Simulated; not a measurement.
# Ba2Ti2O6, r2SCAN +U: a self-consistent calculation at fixed positions

Program: an electronic-structure code (development build), plane waves with its own PAW datasets. The cell matches entry 2100858 of the Crystallography Open Database, at 1.022 times its volume per atom.

## Input

Lengths are in Å, energies in eV and positions fractional. Keys for the starting density, mixing and convergence are left out.

```yaml
crystal:
  lattice:
    - [4.02845431, 0.0, 0.0]
    - [0.0, 8.05690862, 0.0]
    - [0.0, 0.0, 4.04678469]
  atoms:
    - { symbol: Ba, position: [0.0, 0.0, 0.0] }
    - { symbol: Ba, position: [0.0, 0.5, 0.0] }
    - { symbol: Ti, position: [0.5, 0.25, 0.482] }
    - { symbol: Ti, position: [0.5, 0.75, 0.482] }
    - { symbol: O, position: [0.5, 0.25, 0.016] }
    - { symbol: O, position: [0.5, 0.75, 0.016] }
    - { symbol: O, position: [0.5, 0.0, 0.515] }
    - { symbol: O, position: [0.5, 0.5, 0.515] }
    - { symbol: O, position: [0.0, 0.25, 0.515] }
    - { symbol: O, position: [0.0, 0.75, 0.515] }
kpoints:
  mp_grid: { grid: [5, 3, 5], shift: [0.0, 0.5, 0.0] }
magnetization:
  spin_polarized: false
scf:
  occupations: { method: fermi_dirac }
hamiltonian:
  pseudopotentials: { kind: paw }
  xc: r2scan
  hubbard:
    projectors: all-electron-ortho-atomic
    sites: [{ species: Ti, l: d, u_eff: 1.45 }]
basis:
  ecutwfc: 500
```

## Result

- Free energy: -20365.0708 eV per cell, -2036.5071 eV per atom (its zero depends on the PAW datasets)
- Energy extrapolated to zero smearing: -20365.0708 eV per cell
- Valence electrons: 80
- k-points at the start of the run: 18
- Spin: not polarised

Electrons near each atom are the smooth valence density's integral over a sphere (radii in Å: Ba 1.40, Ti 1.40, O 0.95). The spheres may overlap, only waves up to 11 Å⁻¹ are summed, and the values aren't ionic charges.

| Atom | Electrons |
|---|---|
| Ba 1 | 7.43 |
| Ba 2 | 7.43 |
| Ti 3 | 11.55 |
| Ti 4 | 11.55 |
| O 5 | 5.74 |
| O 6 | 5.74 |
| O 7 | 5.73 |
| O 8 | 5.73 |
| O 9 | 5.73 |
| O 10 | 5.73 |

Eigenvalues of the Hubbard occupation matrices (for one spin):

- Ti 3 3d: 0.18 0.18 0.18 0.28 0.28
- Ti 4 3d: 0.18 0.18 0.18 0.28 0.28

Long-wave Fourier components of the smooth valence density, as its integral over the cell times exp(-iG·r), in electrons:

| h k l | d, Å | Re | Im |
|---|---|---|---|
| 0 0 1 | 4.047 | -16.9 | -1.07 |
| 0 2 0 | 4.029 | -17.0 | 0.00 |
| 1 0 0 | 4.029 | -17.0 | 0.00 |
| 0 2 1 | 2.855 | 11.0 | 2.48 |
| 0 2 -1 | 2.855 | 11.0 | -2.48 |
| 1 0 1 | 2.855 | 11.0 | 2.48 |
| 1 0 -1 | 2.855 | 11.0 | -2.48 |
| 1 2 0 | 2.849 | 11.0 | 0.00 |
| 1 -2 0 | 2.849 | 11.0 | 0.00 |
| 1 2 1 | 2.329 | 14.4 | -3.46 |
| 1 2 -1 | 2.329 | 14.4 | 3.46 |
| 1 -2 1 | 2.329 | 14.4 | -3.46 |
| 1 -2 -1 | 2.329 | 14.4 | 3.46 |
| 0 0 2 | 2.023 | 29.6 | -1.47 |

This state isn't known to be the ground state.
